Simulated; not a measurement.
# CuCrS2, PBE: a self-consistent calculation at fixed positions

Program: an electronic-structure code (development build), plane waves with its own PAW datasets. The cell is strained, with displaced atoms. It was generated, and needn't be a real material.

## Input

Lengths are in Å, energies in eV and positions fractional. Keys for the starting density, mixing and convergence are left out.

```yaml
crystal:
  lattice:
    - [1.754397, 3.032643, 0.001621]
    - [-1.743365, 3.026274, -0.00399]
    - [0.00635, -2.022083, 6.266883]
  atoms:
    - { symbol: Cu, position: [0.173443, 0.095586, 0.435095], spin: 1, spin_axis: [1.0, 0.0, 0.0] }
    - { symbol: Cr, position: [0.962488, 0.015578, 0.00458], spin: 3, spin_axis: [1.0, 0.0, 0.0] }
    - { symbol: S, position: [0.305137, 0.371383, 0.820715] }
    - { symbol: S, position: [0.737961, 0.788302, 0.176261] }
kpoints:
  mp_grid: { grid: [6, 6, 3], shift: [0.0, 0.0, 0.0] }
magnetization:
  noncollinear: true
  spin_orbit: false
  spin_spiral: { q: [-0.42, 0.271, 0.222] }
scf:
  occupations: { method: cold, width: 0.051 }
hamiltonian:
  pseudopotentials: { kind: paw }
  xc: pbe
basis:
  ecutwfc: 420
```

## Result

- Free energy: -11807.4042 eV per cell, -2951.8510 eV per atom (its zero depends on the PAW datasets)
- Energy extrapolated to zero smearing: -11807.4042 eV per cell
- Valence electrons: 45
- k-points at the start of the run: 56
- Spin: spinor wavefunctions

Electrons near each atom are the smooth valence density's integral over a sphere (radii in Å: Cu 1.40, Cr 1.40, S 1.32). The spheres may overlap, only waves up to 11 Å⁻¹ are summed, and the values aren't ionic charges. The spin moments are the program's own, under a smooth weight round each atom that overlaps its neighbours', so an atom can show some of a neighbour's spin and they needn't add up to the total. Each is in the spiral's frame at its atom.

| Atom | Electrons | Spin moment (x, y, z), μB |
|---|---|---|
| Cu 1 | 18.27 | 0.02, -0.01, 0.00 |
| Cr 2 | 14.20 | 2.03, 0.00, 0.00 |
| S 3 | 5.59 | -0.08, 0.01, 0.00 |
| S 4 | 5.71 | 0.08, -0.04, 0.00 |

Long-wave Fourier components of the smooth valence density, as the integral over the cell of the density times exp(-iG·r), in electrons:

| h k l | d, Å | Re | Im |
|---|---|---|---|
| 0 0 1 | 6.266 | 0.67 | -7.29 |
| 0 0 2 | 3.133 | 16.3 | 10.2 |
| 1 0 0 | 2.996 | 14.8 | -10.5 |
| 1 1 -1 | 2.991 | 16.6 | 14.1 |
| 0 1 0 | 2.985 | 20.1 | -8.47 |
| 1 0 -1 | 2.885 | 3.07 | 17.4 |
| 1 1 0 | 2.883 | 3.87 | -10.3 |
| 0 1 -1 | 2.882 | -2.66 | 13.9 |
| 1 0 1 | 2.552 | 0.65 | 9.79 |
| 1 1 -2 | 2.547 | 0.04 | -8.32 |
| 0 1 1 | 2.540 | -2.44 | 0.18 |
| 0 1 -2 | 2.360 | 8.18 | -12.0 |
| 1 0 -2 | 2.358 | 1.28 | -9.47 |
| 1 1 1 | 2.358 | 2.12 | 14.7 |

This state isn't known to be the ground state.
